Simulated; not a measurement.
# Ag2Ge2Ca, a composed functional: a self-consistent calculation at fixed positions

Program: an electronic-structure code (development build), plane waves with its own PAW datasets. The cell is strained, with displaced atoms. It was generated, and needn't be a real material.

## Input

Lengths are in Å, energies in eV and positions fractional. Keys for the starting density, mixing and convergence are left out.

```yaml
crystal:
  lattice:
    - [-0.031165, 4.349837, -0.034026]
    - [4.383862, -0.031165, -0.037086]
    - [2.223156, 2.202281, -5.620124]
  atoms:
    - { symbol: Ag, position: [0.731805, 0.266156, 0.524663] }
    - { symbol: Ag, position: [0.222306, 0.732053, 0.536807] }
    - { symbol: Ge, position: [0.372719, 0.373037, 0.243783] }
    - { symbol: Ge, position: [0.604449, 0.595336, 0.786391] }
    - { symbol: Ca, position: [0.967683, 0.04058, 0.989524] }
kpoints:
  mp_grid: { grid: [3, 3, 2], shift: [0, 0, 0] }
magnetization:
  spin_polarized: false
scf:
  occupations: { method: fermi_dirac, width: 0.011 }
hamiltonian:
  pseudopotentials: { kind: paw }
  xc: { preset: r2scan0, exx: 0.193 }
basis:
  ecutwfc: 500
```

## Result

The hybrid ran on the mesh above. Its free energy and density were then corrected to a 5×5×3 mesh, by adding the change that an r2SCAN run showed between the two meshes.

- Free energy: -25634.0514 eV per cell, -5126.8103 eV per atom (its zero depends on the PAW datasets)
- Valence electrons: 76
- k-points at the start of the run: 10
- Spin: not polarised

Electrons near each atom are the smooth valence density's integral over a sphere (radii in Å: Ag 1.40, Ge 1.40, Ca 1.40). The spheres may overlap, only waves up to 11 Å⁻¹ are summed, and the values aren't ionic charges.

| Atom | Electrons |
|---|---|
| Ag 1 | 18.18 |
| Ag 2 | 18.19 |
| Ge 3 | 12.91 |
| Ge 4 | 13.07 |
| Ca 5 | 8.32 |

Long-wave Fourier components of the smooth valence density, as its integral over the cell times exp(-iG·r), in electrons:

| h k l | d, Å | Re | Im |
|---|---|---|---|
| 0 0 1 | 5.583 | -21.5 | 6.64 |
| 0 1 1 | 4.104 | -7.84 | -1.78 |
| 1 0 1 | 4.074 | -10.2 | 2.22 |
| 0 1 0 | 4.057 | -13.7 | -3.47 |
| 1 0 0 | 4.031 | -9.08 | 0.32 |
| 1 -1 0 | 3.110 | -0.88 | -1.60 |
| 1 1 1 | 3.065 | -0.47 | 2.68 |
| 0 1 2 | 2.861 | 15.2 | -1.34 |
| 1 0 2 | 2.850 | 14.0 | 0.83 |
| 0 1 -1 | 2.814 | 18.1 | 0.95 |
| 1 0 -1 | 2.806 | 13.9 | 1.90 |
| 0 0 2 | 2.792 | 9.65 | -4.90 |
| 1 -1 -1 | 2.718 | 28.7 | 9.70 |
| 1 -1 1 | 2.716 | 30.5 | 0.92 |

This state isn't known to be the ground state.
